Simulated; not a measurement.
# Fe2O4, PBE +U: a self-consistent calculation at fixed positions

Program: an electronic-structure code (development build), plane waves with its own PAW datasets. The cell is a known structure type with other elements put in, at an estimated volume. It was generated, and needn't be a real material.

## Input

Lengths are in Å, energies in eV and positions fractional. Keys for the starting density, mixing and convergence are left out.

```yaml
crystal:
  lattice:
    - [4.54817631, 0.0, 0.0]
    - [0.0, 4.54817631, 0.0]
    - [0.0, 0.0, 2.98975132]
  atoms:
    - { symbol: Fe, position: [0.0, 0.0, 0.0], spin: 4.0 }
    - { symbol: Fe, position: [0.5, 0.5, 0.5], spin: 4.0 }
    - { symbol: O, position: [0.304, 0.304, 0.0] }
    - { symbol: O, position: [0.696, 0.696, 0.0] }
    - { symbol: O, position: [0.804, 0.196, 0.5] }
    - { symbol: O, position: [0.196, 0.804, 0.5] }
kpoints:
  mp_grid: { grid: [4, 4, 6], shift: [0.0, 0.0, 0.0] }
magnetization:
  spin_polarized: true
scf:
  occupations: { method: gaussian, width: 0.0192 }
hamiltonian:
  pseudopotentials: { kind: paw }
  xc: pbe
  hubbard:
    projectors: all-electron-ortho-atomic
    sites: [{ species: Fe, l: d, u_eff: 5.76 }]
basis:
  ecutwfc: 420
```

## Result

- Free energy: -11220.9168 eV per cell, -1870.1528 eV per atom (its zero depends on the PAW datasets)
- Energy extrapolated to zero smearing: -11220.9166 eV per cell
- Valence electrons: 56
- k-points at the start of the run: 24
- Spin: collinear
- Total spin moment of the cell: about 8.1 μB

Electrons near each atom are the smooth valence density's integral over a sphere (radii in Å: Fe 1.40, O 0.95). The spheres may overlap, only waves up to 11 Å⁻¹ are summed, and the values aren't ionic charges. The spin moments are the program's own, from other spheres that don't overlap.

| Atom | Electrons | Spin moment, μB |
|---|---|---|
| Fe 1 | 16.15 | 3.68 |
| Fe 2 | 16.15 | 3.68 |
| O 3 | 5.65 | 0.00 |
| O 4 | 5.65 | 0.00 |
| O 5 | 5.65 | 0.00 |
| O 6 | 5.65 | 0.00 |

Long-wave Fourier components of the smooth valence density, as its integral over the cell times exp(-iG·r), in electrons:

| h k l | d, Å | Re | Im |
|---|---|---|---|
| 1 1 0 | 3.216 | 24.9 | 0.00 |
| 1 -1 0 | 3.216 | 24.9 | 0.00 |
| 0 1 1 | 2.498 | 14.7 | 0.00 |
| 0 1 -1 | 2.498 | 14.7 | 0.00 |
| 1 0 1 | 2.498 | 14.7 | 0.00 |
| 1 0 -1 | 2.498 | 14.7 | 0.00 |
| 0 2 0 | 2.274 | 7.67 | 0.00 |
| 2 0 0 | 2.274 | 7.67 | 0.00 |
| 1 1 1 | 2.190 | -12.0 | 0.00 |
| 1 1 -1 | 2.190 | -12.0 | 0.00 |
| 1 -1 1 | 2.190 | 12.0 | 0.00 |
| 1 -1 -1 | 2.190 | 12.0 | 0.00 |
| 1 2 0 | 2.034 | 7.31 | 0.00 |
| 1 -2 0 | 2.034 | -7.31 | 0.00 |

This state isn't known to be the ground state.
